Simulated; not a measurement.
# Pd2CaPbO3Zr, r2SCAN: a self-consistent calculation at fixed positions

Program: an electronic-structure code (development build), plane waves with its own PAW datasets. The cell is a stack of two films. It was generated, and needn't be a real material.

## Input

Lengths are in Å, energies in eV and positions fractional. Keys for the starting density, mixing and convergence are left out.

```yaml
crystal:
  lattice:
    - [4.128049, 0.022884, -0.010305]
    - [0.022976, 4.249459, -0.033296]
    - [-0.023128, -0.074431, 9.065486]
  atoms:
    - { symbol: Pd, position: [0.624121, 0.116053, 0.120172] }
    - { symbol: Pd, position: [0.074184, 0.628183, 0.124476] }
    - { symbol: Ca, position: [0.111069, 0.135179, 0.410687] }
    - { symbol: Pb, position: [0.375254, 0.098741, 0.816189] }
    - { symbol: O, position: [0.848129, 0.549185, 0.872681] }
    - { symbol: O, position: [0.883064, 0.028895, 0.635126] }
    - { symbol: O, position: [0.37132, 0.50817, 0.638167] }
    - { symbol: Zr, position: [0.832143, 0.604049, 0.647643] }
kpoints:
  mp_grid: { grid: [4, 4, 2], shift: [0.5, 0.0, 0.5] }
magnetization:
  spin_polarized: false
scf:
  occupations: { method: fermi_dirac }
  lower_state_search: "off"
hamiltonian:
  pseudopotentials: { kind: paw }
  xc: r2scan
basis:
  ecutwfc: 500
```

## Result

- Free energy: -33617.0182 eV per cell, -4202.1273 eV per atom (its zero depends on the PAW datasets)
- Energy extrapolated to zero smearing: -33616.9702 eV per cell
- Valence electrons: 90
- k-points at the start of the run: 16
- Spin: not polarised

Electrons near each atom are the smooth valence density's integral over a sphere (radii in Å: Pd 1.40, Ca 1.40, Pb 1.40, O 0.95, Zr 1.40). The spheres may overlap, only waves up to 11 Å⁻¹ are summed, and the values aren't ionic charges.

| Atom | Electrons |
|---|---|
| Pd 1 | 17.06 |
| Pd 2 | 16.98 |
| Ca 3 | 8.38 |
| Pb 4 | 11.85 |
| O 5 | 5.55 |
| O 6 | 5.85 |
| O 7 | 5.77 |
| Zr 8 | 10.78 |

Long-wave Fourier components of the smooth valence density, as its integral over the cell times exp(-iG·r), in electrons:

| h k l | d, Å | Re | Im |
|---|---|---|---|
| 0 0 1 | 9.065 | 12.1 | 4.69 |
| 0 0 2 | 4.532 | -7.03 | -28.6 |
| 0 1 0 | 4.249 | 1.87 | -4.30 |
| 1 0 0 | 4.128 | 8.21 | 3.17 |
| 0 1 -1 | 3.871 | 1.52 | 5.34 |
| 0 1 1 | 3.824 | -1.07 | -2.90 |
| 1 0 -1 | 3.764 | -3.75 | 8.13 |
| 1 0 1 | 3.750 | -7.66 | -2.50 |
| 0 1 -2 | 3.125 | -9.73 | -8.07 |
| 0 1 2 | 3.075 | 8.91 | 7.13 |
| 1 0 -2 | 3.059 | -7.03 | 3.71 |
| 1 0 2 | 3.044 | 15.4 | -1.62 |
| 0 0 3 | 3.022 | -12.2 | -15.1 |
| 1 1 0 | 2.977 | -13.1 | 16.4 |

This state isn't known to be the ground state.
